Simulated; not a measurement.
# Na2MgC2O6, PBE: a self-consistent calculation at fixed positions

Program: an electronic-structure code (development build), plane waves with its own PAW datasets. The cell is strained, with displaced atoms. It was generated, and needn't be a real material.

## Input

Lengths are in Å, energies in eV and positions fractional. Keys for the starting density, mixing and convergence are left out.

```yaml
crystal:
  lattice:
    - [4.863813, 0.102152, -0.028451]
    - [-2.34344, 4.337595, -0.006056]
    - [-2.433901, 1.385896, 5.546612]
  atoms:
    - { symbol: Na, position: [0.193881, 0.798988, 0.594601] }
    - { symbol: Na, position: [0.813323, 0.209322, 0.41069] }
    - { symbol: Mg, position: [0.990748, 0.004233, 0.990575] }
    - { symbol: C, position: [0.417032, 0.598366, 0.235775] }
    - { symbol: C, position: [0.585519, 0.404549, 0.773405] }
    - { symbol: O, position: [0.71719, 0.686924, 0.238655] }
    - { symbol: O, position: [0.322704, 0.791771, 0.230537] }
    - { symbol: O, position: [0.212176, 0.282728, 0.229544] }
    - { symbol: O, position: [0.304683, 0.32202, 0.779125] }
    - { symbol: O, position: [0.666956, 0.200991, 0.767715] }
    - { symbol: O, position: [0.783686, 0.713174, 0.767374] }
kpoints:
  mp_grid: { grid: [4, 4, 3], shift: [0.5, 0.0, 0.0] }
magnetization:
  spin_polarized: false
scf:
  occupations: { method: fermi_dirac }
  lower_state_search: "off"
hamiltonian:
  pseudopotentials: { kind: paw }
  xc: pbe
basis:
  ecutwfc: 420
```

## Result

- Free energy: -8808.1677 eV per cell, -800.7425 eV per atom (its zero depends on the PAW datasets)
- Energy extrapolated to zero smearing: -8808.1677 eV per cell
- Valence electrons: 72
- k-points at the start of the run: 24
- Spin: not polarised

Electrons near each atom are the smooth valence density's integral over a sphere (radii in Å: Na 1.40, Mg 1.40, C 1.06, O 0.95). The spheres may overlap, only waves up to 11 Å⁻¹ are summed, and the values aren't ionic charges.

| Atom | Electrons |
|---|---|
| Na 1 | 8.33 |
| Na 2 | 8.31 |
| Mg 3 | 9.65 |
| C 4 | 5.72 |
| C 5 | 5.96 |
| O 6 | 5.95 |
| O 7 | 6.08 |
| O 8 | 5.82 |
| O 9 | 6.05 |
| O 10 | 6.05 |
| O 11 | 5.88 |

Long-wave Fourier components of the smooth valence density, as the integral over the cell of the density times exp(-iG·r), in electrons:

| h k l | d, Å | Re | Im |
|---|---|---|---|
| 0 0 1 | 5.539 | 0.12 | 0.63 |
| 0 1 0 | 4.250 | 4.13 | -0.13 |
| 1 0 0 | 4.173 | 3.48 | 0.46 |
| 1 -1 -1 | 4.058 | 4.65 | 0.28 |
| 0 1 1 | 3.864 | 7.60 | -0.03 |
| 1 0 -1 | 3.861 | 6.38 | 0.49 |
| 1 -1 0 | 3.725 | 7.53 | 0.11 |
| 0 1 -1 | 3.030 | -0.11 | -1.07 |
| 1 0 1 | 2.975 | -1.24 | -0.74 |
| 1 -1 -2 | 2.954 | -1.01 | -0.70 |
| 0 0 2 | 2.769 | -16.5 | 1.53 |
| 1 0 -2 | 2.654 | 28.3 | 0.01 |
| 0 1 2 | 2.637 | 26.8 | -1.05 |
| 1 -1 1 | 2.594 | 27.0 | 0.81 |

This state isn't known to be the ground state.
